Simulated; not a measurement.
# Ga4Zr4Sb4, PBE: a self-consistent calculation at fixed positions

Program: an electronic-structure code (development build), plane waves with its own PAW datasets. The cell is a known structure type with other elements put in, at an estimated volume. It was generated, and needn't be a real material.

## Input

Lengths are in Å, energies in eV and positions fractional. Keys for the starting density, mixing and convergence are left out.

```yaml
crystal:
  lattice:
    - [7.238857, 0.0, 0.0]
    - [0.0, 4.281317, 0.0]
    - [0.0, 0.0, 8.273058]
  atoms:
    - { symbol: Ga, position: [0.14563, 0.25, 0.0638] }
    - { symbol: Ga, position: [0.35437, 0.75, 0.5638] }
    - { symbol: Ga, position: [0.64563, 0.25, 0.4362] }
    - { symbol: Ga, position: [0.85437, 0.75, 0.9362] }
    - { symbol: Zr, position: [0.02422, 0.25, 0.67823] }
    - { symbol: Zr, position: [0.47578, 0.75, 0.17823] }
    - { symbol: Zr, position: [0.52422, 0.25, 0.82177] }
    - { symbol: Zr, position: [0.97578, 0.75, 0.32177] }
    - { symbol: Sb, position: [0.26297, 0.25, 0.37804] }
    - { symbol: Sb, position: [0.23703, 0.75, 0.87804] }
    - { symbol: Sb, position: [0.76297, 0.25, 0.12196] }
    - { symbol: Sb, position: [0.73703, 0.75, 0.62196] }
kpoints:
  mp_grid: { grid: [3, 4, 2], shift: [0.0, 0.0, 0.5] }
magnetization:
  spin_polarized: false
scf:
  occupations: { method: fermi_dirac }
  lower_state_search: "off"
hamiltonian:
  pseudopotentials: { kind: paw }
  xc: pbe
basis:
  ecutwfc: 420
```

## Result

- Free energy: -57806.4534 eV per cell, -4817.2045 eV per atom (its zero depends on the PAW datasets)
- Energy extrapolated to zero smearing: -57806.3297 eV per cell
- Valence electrons: 160
- k-points at the start of the run: 6
- Spin: not polarised

Electrons near each atom are the smooth valence density's integral over a sphere (radii in Å: Ga 1.40, Zr 1.40, Sb 1.40). The spheres may overlap, only waves up to 11 Å⁻¹ are summed, and the values aren't ionic charges.

| Atom | Electrons |
|---|---|
| Ga 1 | 12.11 |
| Ga 2 | 12.11 |
| Ga 3 | 12.11 |
| Ga 4 | 12.11 |
| Zr 5 | 9.93 |
| Zr 6 | 9.93 |
| Zr 7 | 9.93 |
| Zr 8 | 9.93 |
| Sb 9 | 13.30 |
| Sb 10 | 13.30 |
| Sb 11 | 13.30 |
| Sb 12 | 13.30 |

Long-wave Fourier components of the smooth valence density, as its integral over the cell times exp(-iG·r), in electrons:

| h k l | d, Å | Re | Im |
|---|---|---|---|
| 1 0 1 | 5.448 | 12.3 | 0.00 |
| 1 0 -1 | 5.448 | 12.3 | 0.00 |
| 0 0 2 | 4.136 | 11.2 | 0.00 |
| 0 1 1 | 3.802 | -18.2 | 0.00 |
| 0 1 -1 | 3.802 | 18.2 | 0.00 |
| 2 0 0 | 3.619 | -23.2 | 0.00 |
| 1 0 2 | 3.591 | 14.4 | 0.00 |
| 1 0 -2 | 3.591 | -14.4 | 0.00 |
| 1 1 1 | 3.366 | 1.51 | 0.00 |
| 1 1 -1 | 3.366 | 1.51 | 0.00 |
| 1 -1 1 | 3.366 | -1.51 | 0.00 |
| 1 -1 -1 | 3.366 | -1.51 | 0.00 |
| 2 0 1 | 3.316 | -3.05 | 0.00 |
| 2 0 -1 | 3.316 | 3.05 | 0.00 |

This state isn't known to be the ground state.
